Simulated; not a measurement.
# F6Rb2KCr, r2SCANh: a self-consistent calculation at fixed positions

Program: an electronic-structure code (development build), plane waves with its own PAW datasets. The cell is strained, with displaced atoms. It was generated, and needn't be a real material.

## Input

Lengths are in Å, energies in eV and positions fractional. Keys for the starting density, mixing and convergence are left out.

```yaml
crystal:
  lattice:
    - [0.04693, 4.477494, 4.527397]
    - [4.606805, 0.046491, 4.527836]
    - [4.550739, 4.421867, 0.102557]
  atoms:
    - { symbol: F, position: [0.779353, 0.223597, 0.223513] }
    - { symbol: F, position: [0.216588, 0.78282, 0.220055] }
    - { symbol: F, position: [0.20939, 0.779579, 0.782301] }
    - { symbol: F, position: [0.773077, 0.225741, 0.782003] }
    - { symbol: F, position: [0.216115, 0.216307, 0.776073] }
    - { symbol: F, position: [0.787415, 0.772734, 0.208609] }
    - { symbol: Rb, position: [0.256386, 0.249246, 0.253251] }
    - { symbol: Rb, position: [0.759703, 0.747127, 0.744938] }
    - { symbol: K, position: [0.501846, 0.504465, 0.497806] }
    - { symbol: Cr, position: [0.986216, 0.013831, 0.999631] }
kpoints:
  mp_grid: { grid: [2, 2, 2], shift: [0, 0, 0] }
magnetization:
  spin_polarized: false
scf:
  occupations: { method: gaussian, width: 0.1157 }
hamiltonian:
  pseudopotentials: { kind: paw }
  xc: r2scanh
basis:
  ecutwfc: 500
```

## Result

The hybrid ran on the mesh above. Its free energy and density were then corrected to a 4×4×4 mesh, by adding the change that an r2SCAN run showed between the two meshes.

- Free energy: -16347.7972 eV per cell, -1634.7797 eV per atom (its zero depends on the PAW datasets)
- Valence electrons: 83
- k-points at the start of the run: 8
- Spin: not polarised

Electrons near each atom are the smooth valence density's integral over a sphere (radii in Å: F 0.96, Rb 1.40, K 1.40, Cr 1.40). The spheres may overlap, only waves up to 11 Å⁻¹ are summed, and the values aren't ionic charges.

| Atom | Electrons |
|---|---|
| F 1 | 6.74 |
| F 2 | 6.73 |
| F 3 | 6.72 |
| F 4 | 6.75 |
| F 5 | 6.74 |
| F 6 | 6.74 |
| Rb 7 | 7.44 |
| Rb 8 | 7.44 |
| K 9 | 7.92 |
| Cr 10 | 13.75 |

Long-wave Fourier components of the smooth valence density, as its integral over the cell times exp(-iG·r), in electrons:

| h k l | d, Å | Re | Im |
|---|---|---|---|
| 1 1 1 | 5.254 | 11.8 | 0.39 |
| 1 0 0 | 5.183 | 12.8 | 1.18 |
| 0 1 0 | 5.180 | 11.4 | -0.75 |
| 0 0 1 | 5.096 | 11.9 | -0.01 |
| 0 1 1 | 4.554 | 19.2 | -0.26 |
| 1 1 0 | 4.475 | 19.5 | 0.33 |
| 1 0 1 | 4.426 | 19.3 | 1.92 |
| 1 2 1 | 3.229 | 13.9 | -2.73 |
| 2 1 1 | 3.183 | 14.1 | -0.59 |
| 1 -1 0 | 3.178 | 13.8 | -0.47 |
| 1 1 2 | 3.170 | 13.6 | 1.29 |
| 1 0 -1 | 3.156 | 14.2 | 0.66 |
| 0 1 -1 | 3.111 | 13.5 | -0.55 |
| 1 2 2 | 2.756 | 2.22 | -0.25 |

This state isn't known to be the ground state.
